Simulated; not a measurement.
# Sn3Nb, PBE: a self-consistent calculation at fixed positions

Program: an electronic-structure code (development build), plane waves with its own PAW datasets. The cell is a known structure type with other elements put in, then strained and with its atoms displaced. It was generated, and needn't be a real material.

## Input

Lengths are in Å, energies in eV and positions fractional. Keys for the starting density, mixing and convergence are left out.

```yaml
crystal:
  lattice:
    - [0.057488, 4.106652, -0.089647]
    - [4.126751, 0.057488, 0.040077]
    - [2.04591, 2.185436, -4.792994]
  atoms:
    - { symbol: Sn, position: [0.580422, 0.483173, 0.039994] }
    - { symbol: Nb, position: [0.062264, 0.931096, 0.004492] }
    - { symbol: Sn, position: [0.769139, 0.178686, 0.512993] }
    - { symbol: Sn, position: [0.166207, 0.706063, 0.499137] }
kpoints:
  mp_grid: { grid: [5, 5, 4], shift: [0.5, 0.5, 0.5] }
magnetization:
  spin_polarized: false
scf:
  occupations: { method: methfessel_paxton, width: 0.0559 }
  lower_state_search: "off"
hamiltonian:
  pseudopotentials: { kind: paw }
  xc: pbe
basis:
  ecutwfc: 420
```

## Result

- Free energy: -22621.7164 eV per cell, -5655.4291 eV per atom (its zero depends on the PAW datasets)
- Energy extrapolated to zero smearing: -22621.7163 eV per cell
- Valence electrons: 55
- k-points at the start of the run: 50
- Spin: not polarised

Electrons near each atom are the smooth valence density's integral over a sphere (radii in Å: Sn 1.40, Nb 1.40). The spheres may overlap, only waves up to 11 Å⁻¹ are summed, and the values aren't ionic charges.

| Atom | Electrons |
|---|---|
| Sn 1 | 12.57 |
| Nb 2 | 11.38 |
| Sn 3 | 12.56 |
| Sn 4 | 12.60 |

Long-wave Fourier components of the smooth valence density, as its integral over the cell times exp(-iG·r), in electrons:

| h k l | d, Å | Re | Im |
|---|---|---|---|
| 0 0 1 | 4.764 | -1.42 | -2.16 |
| 1 0 1 | 3.830 | -6.22 | 2.06 |
| 0 1 0 | 3.814 | -0.42 | 3.20 |
| 0 1 1 | 3.758 | -2.61 | 4.49 |
| 1 0 0 | 3.709 | 5.23 | 2.67 |
| 1 1 1 | 2.951 | -0.35 | -12.5 |
| 1 -1 0 | 2.868 | -3.46 | -6.95 |
| 1 0 2 | 2.567 | 6.81 | 4.30 |
| 0 1 -1 | 2.542 | -3.32 | -0.64 |
| 1 1 2 | 2.528 | 21.3 | 0.66 |
| 1 -1 1 | 2.507 | 20.0 | -11.7 |
| 0 1 2 | 2.492 | -1.38 | 4.63 |
| 1 1 0 | 2.490 | 22.7 | 4.69 |
| 1 0 -1 | 2.460 | -5.25 | -0.98 |

This state isn't known to be the ground state.
